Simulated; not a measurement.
# V2Pt2Ni2, r2SCANh: a self-consistent calculation at fixed positions

Program: an electronic-structure code (development build), plane waves with its own PAW datasets. The cell is a known structure type with other elements put in, at an estimated volume. It was generated, and needn't be a real material.

## Input

Lengths are in Å, energies in eV and positions fractional. Keys for the starting density, mixing and convergence are left out.

```yaml
crystal:
  lattice:
    - [4.06462628, 0.0, 0.0]
    - [-2.03231264, 3.52007169, 0.0]
    - [0.0, 0.0, 5.23668028]
  atoms:
    - { symbol: V, position: [0.3333, 0.6667, 0.75], spin: 2.0 }
    - { symbol: V, position: [0.6666, 0.3333, 0.25], spin: 2.0 }
    - { symbol: Pt, position: [0.3333, 0.6667, 0.25] }
    - { symbol: Pt, position: [0.6666, 0.3333, 0.75] }
    - { symbol: Ni, position: [0.0, 0.0, 0.0], spin: 2.0 }
    - { symbol: Ni, position: [0.0, 0.0, 0.5], spin: 2.0 }
kpoints:
  mp_grid: { grid: [5, 5, 4], shift: [0, 0, 0] }
magnetization:
  spin_polarized: true
scf:
  occupations: { method: gaussian, width: 0.0331 }
hamiltonian:
  pseudopotentials: { kind: paw }
  xc: r2scanh
basis:
  ecutwfc: 500
```

## Result

- Free energy: -42592.3329 eV per cell, -7098.7222 eV per atom (its zero depends on the PAW datasets)
- Energy extrapolated to zero smearing: -42592.3327 eV per cell
- Valence electrons: 98
- k-points at the start of the run: 27
- Spin: collinear
- Total spin moment of the cell: about 2.5 μB

Electrons near each atom are the smooth valence density's integral over a sphere (radii in Å: V 1.40, Pt 1.40, Ni 1.38). The spheres may overlap, only waves up to 11 Å⁻¹ are summed, and the values aren't ionic charges. The spin moments are the program's own, from other spheres that don't overlap.

| Atom | Electrons | Spin moment, μB |
|---|---|---|
| V 1 | 12.83 | 0.35 |
| V 2 | 12.83 | 0.35 |
| Pt 3 | 17.57 | 0.01 |
| Pt 4 | 17.57 | 0.01 |
| Ni 5 | 17.91 | 0.99 |
| Ni 6 | 17.91 | 0.99 |

Long-wave Fourier components of the smooth valence density, as its integral over the cell times exp(-iG·r), in electrons:

| h k l | d, Å | Re | Im |
|---|---|---|---|
| 0 1 0 | 3.520 | 7.57 | 0.00 |
| 1 -1 0 | 3.520 | 7.56 | -0.01 |
| 1 0 0 | 3.520 | 7.56 | -0.01 |
| 0 1 1 | 2.921 | 4.26 | 0.00 |
| 0 1 -1 | 2.921 | -4.26 | 0.00 |
| 1 0 1 | 2.921 | -4.26 | 0.00 |
| 1 0 -1 | 2.921 | 4.26 | 0.00 |
| 1 -1 1 | 2.921 | 4.26 | 0.00 |
| 1 -1 -1 | 2.921 | -4.26 | 0.00 |
| 0 0 2 | 2.618 | -8.49 | 0.00 |
| 0 1 2 | 2.101 | 34.6 | 0.00 |
| 0 1 -2 | 2.101 | 34.6 | 0.00 |
| 1 0 2 | 2.101 | 34.6 | 0.00 |
| 1 0 -2 | 2.101 | 34.6 | 0.00 |

This state isn't known to be the ground state.
